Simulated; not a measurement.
# Cs2InKF6, a composed functional: a self-consistent calculation at fixed positions

Program: an electronic-structure code (development build), plane waves with its own PAW datasets. The cell is a known structure type with other elements put in, at an estimated volume. It was generated, and needn't be a real material.

## Input

Lengths are in Å, energies in eV and positions fractional. Keys for the starting density, mixing and convergence are left out.

```yaml
crystal:
  lattice:
    - [0.0, 4.584704, 4.584704]
    - [4.584704, 0.0, 4.584704]
    - [4.584704, 4.584704, 0.0]
  atoms:
    - { symbol: Cs, position: [0.25, 0.25, 0.25] }
    - { symbol: Cs, position: [0.75, 0.75, 0.75] }
    - { symbol: In, position: [0.0, 0.0, 0.0] }
    - { symbol: K, position: [0.5, 0.5, 0.5] }
    - { symbol: F, position: [0.771, 0.229, 0.229] }
    - { symbol: F, position: [0.229, 0.771, 0.229] }
    - { symbol: F, position: [0.229, 0.771, 0.771] }
    - { symbol: F, position: [0.771, 0.229, 0.771] }
    - { symbol: F, position: [0.229, 0.229, 0.771] }
    - { symbol: F, position: [0.771, 0.771, 0.229] }
kpoints:
  mp_grid: { grid: [4, 4, 4], shift: [0.0, 0.0, 0.0] }
magnetization:
  spin_polarized: false
scf:
  occupations: { method: fermi_dirac }
  lower_state_search: "off"
hamiltonian:
  pseudopotentials: { kind: paw }
  xc: { exchange: { pbe: 0.23, b88: 0.77 }, correlation: pbesol }
basis:
  ecutwfc: 420
```

## Result

- Free energy: -23441.6720 eV per cell, -2344.1672 eV per atom (its zero depends on the PAW datasets)
- Energy extrapolated to zero smearing: -23441.6720 eV per cell
- Valence electrons: 82
- k-points at the start of the run: 8
- Spin: not polarised

Electrons near each atom are the smooth valence density's integral over a sphere (radii in Å: Cs 1.40, In 1.40, K 1.40, F 0.96). The spheres may overlap, only waves up to 11 Å⁻¹ are summed, and the values aren't ionic charges.

| Atom | Electrons |
|---|---|
| Cs 1 | 6.70 |
| Cs 2 | 6.70 |
| In 3 | 11.65 |
| K 4 | 7.95 |
| F 5 | 6.71 |
| F 6 | 6.71 |
| F 7 | 6.71 |
| F 8 | 6.71 |
| F 9 | 6.71 |
| F 10 | 6.71 |

Long-wave Fourier components of the smooth valence density, as its integral over the cell times exp(-iG·r), in electrons:

| h k l | d, Å | Re | Im |
|---|---|---|---|
| 0 0 1 | 5.294 | 8.38 | 0.00 |
| 0 1 0 | 5.294 | 8.38 | 0.00 |
| 1 0 0 | 5.294 | 8.38 | 0.00 |
| 1 1 1 | 5.294 | 8.38 | 0.00 |
| 0 1 1 | 4.585 | 19.0 | 0.00 |
| 1 0 1 | 4.585 | 19.0 | 0.00 |
| 1 1 0 | 4.585 | 19.0 | 0.00 |
| 0 1 -1 | 3.242 | 9.60 | 0.00 |
| 1 0 -1 | 3.242 | 9.60 | 0.00 |
| 1 1 2 | 3.242 | 9.60 | 0.00 |
| 1 2 1 | 3.242 | 9.60 | 0.00 |
| 1 -1 0 | 3.242 | 9.60 | 0.00 |
| 2 1 1 | 3.242 | 9.60 | 0.00 |
| 0 1 2 | 2.765 | 0.99 | 0.00 |

This state isn't known to be the ground state.
